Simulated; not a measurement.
# PSi3Re4La2, PBE: a self-consistent calculation at fixed positions

Program: an electronic-structure code (development build), plane waves with its own PAW datasets. The cell is a crystal's, with a point defect. It was generated, and needn't be a real material.

## Input

Lengths are in Å, energies in eV and positions fractional. Keys for the starting density, mixing and convergence are left out.

```yaml
crystal:
  lattice:
    - [0.036888, 4.232378, 0.017224]
    - [4.108228, 0.037695, 0.068914]
    - [1.90142, 2.091327, -10.473984]
  atoms:
    - { symbol: P, position: [0.597783, 0.374777, 0.303491] }
    - { symbol: Si, position: [0.402162, 0.582678, 0.72266] }
    - { symbol: Re, position: [0.007692, 0.691107, 0.587258] }
    - { symbol: Re, position: [0.979477, 0.286835, 0.444477] }
    - { symbol: Re, position: [0.446382, 0.162631, 0.582464] }
    - { symbol: Re, position: [0.508124, 0.773253, 0.421754] }
    - { symbol: La, position: [0.142822, 0.894624, 0.1696] }
    - { symbol: La, position: [0.820904, 0.126817, 0.821633] }
    - { symbol: Si, position: [0.697303, 0.449819, 0.069017] }
    - { symbol: Si, position: [0.333536, 0.538847, 0.924757] }
kpoints:
  mp_grid: { grid: [4, 5, 2], shift: [0.0, 0.0, 0.5] }
magnetization:
  spin_polarized: false
scf:
  occupations: { method: fermi_dirac }
  lower_state_search: "off"
hamiltonian:
  pseudopotentials: { kind: paw }
  xc: pbe
basis:
  ecutwfc: 420
```

## Result

- Free energy: -58638.1319 eV per cell, -5863.8132 eV per atom (its zero depends on the PAW datasets)
- Energy extrapolated to zero smearing: -58638.0515 eV per cell
- Valence electrons: 99
- k-points at the start of the run: 20
- Spin: not polarised

Electrons near each atom are the smooth valence density's integral over a sphere (radii in Å: P 1.39, Si 1.40, Re 1.40, La 1.40). The spheres may overlap, only waves up to 11 Å⁻¹ are summed, and the values aren't ionic charges.

| Atom | Electrons |
|---|---|
| P 1 | 5.14 |
| Si 2 | 4.11 |
| Re 3 | 14.03 |
| Re 4 | 14.00 |
| Re 5 | 14.07 |
| Re 6 | 14.07 |
| La 7 | 8.26 |
| La 8 | 8.39 |
| Si 9 | 3.38 |
| Si 10 | 3.62 |

Long-wave Fourier components of the smooth valence density, as its integral over the cell times exp(-iG·r), in electrons:

| h k l | d, Å | Re | Im |
|---|---|---|---|
| 0 0 1 | 10.512 | -36.8 | 2.53 |
| 0 0 2 | 5.256 | 17.0 | -2.37 |
| 1 0 0 | 4.155 | 1.21 | -0.74 |
| 1 0 1 | 4.142 | -0.47 | 3.11 |
| 0 1 0 | 4.055 | 2.28 | -0.72 |
| 0 1 1 | 4.005 | 5.72 | 0.66 |
| 1 0 -1 | 3.635 | 3.13 | 0.20 |
| 1 0 2 | 3.610 | -9.84 | -6.16 |
| 0 1 -1 | 3.595 | -3.13 | -0.48 |
| 0 0 3 | 3.504 | -11.8 | 0.32 |
| 0 1 2 | 3.493 | 1.55 | -3.64 |
| 1 0 -2 | 2.994 | 9.04 | 2.63 |
| 0 1 -2 | 2.987 | -6.54 | 1.48 |
| 1 1 1 | 2.973 | -1.82 | -0.37 |

This state isn't known to be the ground state.
